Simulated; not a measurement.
# Sc3SnBS, a composed functional: a self-consistent calculation at fixed positions

Program: an electronic-structure code (development build), plane waves with its own PAW datasets. The cell is a crystal's, with a point defect. It was generated, and needn't be a real material.

## Input

Lengths are in Å, energies in eV and positions fractional. Keys for the starting density, mixing and convergence are left out.

```yaml
crystal:
  lattice:
    - [4.987092, 0.004386, 0.097451]
    - [0.004386, 4.99153, -0.094777]
    - [0.097451, -0.094777, 5.039079]
  atoms:
    - { symbol: Sc, position: [0.005464, 0.493655, 0.507891] }
    - { symbol: Sc, position: [0.480613, 0.008093, 0.474222] }
    - { symbol: Sc, position: [0.500176, 0.506021, 0.000644] }
    - { symbol: Sn, position: [0.000727, 0.952681, 0.984766] }
    - { symbol: B, position: [0.468493, 0.51065, 0.496945] }
    - { symbol: S, position: [0.409771, 0.94205, 0.031281] }
kpoints:
  mp_grid: { grid: [2, 2, 2], shift: [0, 0, 0] }
magnetization:
  spin_polarized: false
scf:
  occupations: { method: fermi_dirac, width: 0.0367 }
hamiltonian:
  pseudopotentials: { kind: paw }
  xc: { exchange: pbe, correlation: pbe, exx: { coeff: 0.069 } }
total_charge: -1
basis:
  ecutwfc: 420
```

## Result

The hybrid ran on the mesh above. Its free energy and density were then corrected to a 4×4×4 mesh, by adding the change that a PBE run showed between the two meshes.

- Free energy: -13482.0751 eV per cell, -2247.0125 eV per atom (its zero depends on the PAW datasets)
- Valence electrons: 57
- k-points at the start of the run: 8
- Spin: not polarised

Electrons near each atom are the smooth valence density's integral over a sphere (radii in Å: Sc 1.40, Sn 1.40, B 1.15, S 1.32). The spheres may overlap, only waves up to 11 Å⁻¹ are summed, and the values aren't ionic charges.

| Atom | Electrons |
|---|---|
| Sc 1 | 9.49 |
| Sc 2 | 9.73 |
| Sc 3 | 9.79 |
| Sn 4 | 12.68 |
| B 5 | 2.72 |
| S 6 | 6.12 |

Long-wave Fourier components of the smooth valence density, as its integral over the cell times exp(-iG·r), in electrons:

| h k l | d, Å | Re | Im |
|---|---|---|---|
| 0 0 1 | 5.034 | 4.56 | -0.88 |
| 0 1 0 | 4.989 | 3.76 | 4.62 |
| 1 0 0 | 4.984 | -3.66 | -4.26 |
| 1 0 1 | 3.613 | 0.58 | 2.87 |
| 0 1 -1 | 3.612 | 6.92 | 6.03 |
| 1 1 0 | 3.531 | 1.67 | -0.55 |
| 1 -1 0 | 3.521 | 0.42 | -3.28 |
| 0 1 1 | 3.478 | 6.52 | 3.39 |
| 1 0 -1 | 3.475 | 1.51 | -3.26 |
| 1 -1 1 | 2.962 | 22.1 | -0.51 |
| 1 1 1 | 2.892 | 22.1 | 1.91 |
| 1 1 -1 | 2.890 | 23.6 | -1.42 |
| 1 -1 -1 | 2.814 | 21.4 | -4.05 |
| 0 0 2 | 2.517 | 25.1 | 1.78 |

This state isn't known to be the ground state.
